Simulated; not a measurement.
# O8Mg2Na4Si2Fe, PBE: a self-consistent calculation at fixed positions

Program: an electronic-structure code (development build), plane waves with its own PAW datasets. The cell is a crystal's, with a point defect. It was generated, and needn't be a real material.

## Input

Lengths are in Å, energies in eV and positions fractional. Keys for the starting density, mixing and convergence are left out.

```yaml
crystal:
  lattice:
    - [6.977594, -0.017618, 0.060889]
    - [-0.013773, 5.511307, 0.009708]
    - [0.048391, 0.009305, 5.373032]
  atoms:
    - { symbol: O, position: [0.716793, 0.592929, 0.434526] }
    - { symbol: O, position: [0.218184, 0.395295, 0.937369] }
    - { symbol: O, position: [0.276308, 0.718236, 0.313219] }
    - { symbol: O, position: [0.779775, 0.291053, 0.815267] }
    - { symbol: Mg, position: [0.001067, 0.187757, 0.997131] }
    - { symbol: Mg, position: [0.500092, 0.820673, 0.495653] }
    - { symbol: O, position: [0.931302, 0.215649, 0.366441] }
    - { symbol: O, position: [0.437365, 0.788946, 0.864537] }
    - { symbol: O, position: [0.556693, 0.157821, 0.431312] }
    - { symbol: O, position: [0.057005, 0.843418, 0.926923] }
    - { symbol: Na, position: [0.496534, 0.186865, 0.994969] }
    - { symbol: Na, position: [0.995851, 0.822307, 0.485826] }
    - { symbol: Na, position: [0.747849, 0.670164, 0.989079] }
    - { symbol: Na, position: [0.246527, 0.327908, 0.478378] }
    - { symbol: Si, position: [0.245798, 0.695163, 0.00365] }
    - { symbol: Si, position: [0.739479, 0.317012, 0.508386] }
    - { symbol: Fe, position: [0.940442, 0.482888, 0.257374] }
kpoints:
  mp_grid: { grid: [3, 3, 4], shift: [0.0, 0.5, 0.0] }
magnetization:
  spin_polarized: false
scf:
  occupations: { method: fermi_dirac }
  lower_state_search: "off"
hamiltonian:
  pseudopotentials: { kind: paw }
  xc: pbe
basis:
  ecutwfc: 420
```

## Result

- Free energy: -20093.4864 eV per cell, -1181.9698 eV per atom (its zero depends on the PAW datasets)
- Energy extrapolated to zero smearing: -20093.3833 eV per cell
- Valence electrons: 128
- k-points at the start of the run: 19
- Spin: not polarised

Electrons near each atom are the smooth valence density's integral over a sphere (radii in Å: O 0.95, Mg 1.40, Na 1.40, Si 1.40, Fe 1.40). The spheres may overlap, only waves up to 11 Å⁻¹ are summed, and the values aren't ionic charges.

| Atom | Electrons |
|---|---|
| O 1 | 5.93 |
| O 2 | 5.79 |
| O 3 | 5.82 |
| O 4 | 5.82 |
| Mg 5 | 10.14 |
| Mg 6 | 9.82 |
| O 7 | 6.10 |
| O 8 | 5.86 |
| O 9 | 5.87 |
| O 10 | 5.84 |
| Na 11 | 8.46 |
| Na 12 | 8.64 |
| Na 13 | 8.60 |
| Na 14 | 8.45 |
| Si 15 | 7.02 |
| Si 16 | 7.73 |
| Fe 17 | 17.58 |

Long-wave Fourier components of the smooth valence density, as its integral over the cell times exp(-iG·r), in electrons:

| h k l | d, Å | Re | Im |
|---|---|---|---|
| 1 0 0 | 6.977 | 13.9 | 5.59 |
| 0 1 0 | 5.511 | -13.3 | -2.28 |
| 0 0 1 | 5.372 | -0.50 | -15.1 |
| 1 -1 0 | 4.335 | -15.0 | 1.06 |
| 1 1 0 | 4.314 | -10.6 | -12.5 |
| 1 0 1 | 4.294 | 8.22 | -14.7 |
| 1 0 -1 | 4.221 | 3.28 | 12.4 |
| 0 1 1 | 3.854 | -1.09 | 6.18 |
| 0 1 -1 | 3.840 | 1.07 | -19.8 |
| 2 0 0 | 3.488 | 17.5 | 8.65 |
| 1 -1 1 | 3.388 | 0.44 | 9.58 |
| 1 1 1 | 3.387 | -2.07 | 8.59 |
| 1 -1 -1 | 3.360 | 5.36 | -12.7 |
| 1 1 -1 | 3.341 | 6.23 | -12.3 |

This state isn't known to be the ground state.
